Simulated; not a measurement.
# Pb2Pt2, r2SCAN with spin-orbit coupling: a self-consistent calculation at fixed positions

Program: an electronic-structure code (development build), plane waves with its own PAW datasets. The cell is a known structure type with other elements put in, then strained and with its atoms displaced. It was generated, and needn't be a real material.

## Input

Lengths are in Å, energies in eV and positions fractional. Keys for the starting density, mixing and convergence are left out.

```yaml
crystal:
  lattice:
    - [4.433209, -0.012212, -0.029464]
    - [-0.012212, 4.417854, 0.021454]
    - [-0.025568, 0.018617, 3.88198]
  atoms:
    - { symbol: Pb, position: [0.025413, 0.003723, 0.019519] }
    - { symbol: Pt, position: [0.984328, 0.511614, 0.459908] }
    - { symbol: Pt, position: [0.450615, 0.024634, 0.523807] }
    - { symbol: Pb, position: [0.469218, 0.497863, 0.969374] }
kpoints:
  mp_grid: { grid: [4, 4, 5], shift: [0.5, 0.0, 0.0] }
magnetization:
  noncollinear: true
  spin_orbit: true
scf:
  occupations: { method: fermi_dirac, width: 0.0253 }
hamiltonian:
  pseudopotentials: { kind: paw_fr }
  xc: r2scan
basis:
  ecutwfc: 500
```

## Result

- Free energy: -48797.4009 eV per cell, -12199.3502 eV per atom (its zero depends on the PAW datasets)
- Energy extrapolated to zero smearing: -48797.3980 eV per cell
- Valence electrons: 64
- k-points at the start of the run: 40
- Spin: spinor wavefunctions, with every site's spin moment under 0.01 μB

Electrons near each atom are the smooth valence density's integral over a sphere (radii in Å: Pb 1.40, Pt 1.40). The spheres may overlap, only waves up to 11 Å⁻¹ are summed, and the values aren't ionic charges.

| Atom | Electrons |
|---|---|
| Pb 1 | 12.27 |
| Pt 2 | 17.02 |
| Pt 3 | 17.08 |
| Pb 4 | 12.23 |

Long-wave Fourier components of the smooth valence density, as its integral over the cell times exp(-iG·r), in electrons:

| h k l | d, Å | Re | Im |
|---|---|---|---|
| 1 0 0 | 4.433 | 0.68 | -6.50 |
| 0 1 0 | 4.418 | -0.14 | -1.52 |
| 0 0 1 | 3.882 | -7.47 | -0.69 |
| 1 -1 0 | 3.138 | -5.83 | -6.71 |
| 1 1 0 | 3.121 | -7.15 | -1.86 |
| 1 0 -1 | 2.940 | -1.00 | 6.19 |
| 0 1 1 | 2.930 | 0.40 | 2.62 |
| 0 1 -1 | 2.902 | -0.49 | -1.38 |
| 1 0 1 | 2.901 | 0.76 | -6.68 |
| 1 -1 -1 | 2.460 | 27.7 | 4.21 |
| 1 1 -1 | 2.435 | 28.3 | 0.39 |
| 1 1 1 | 2.429 | 27.8 | 2.93 |
| 1 -1 1 | 2.421 | 26.9 | 6.84 |
| 2 0 0 | 2.216 | 23.1 | 6.24 |

This state isn't known to be the ground state.
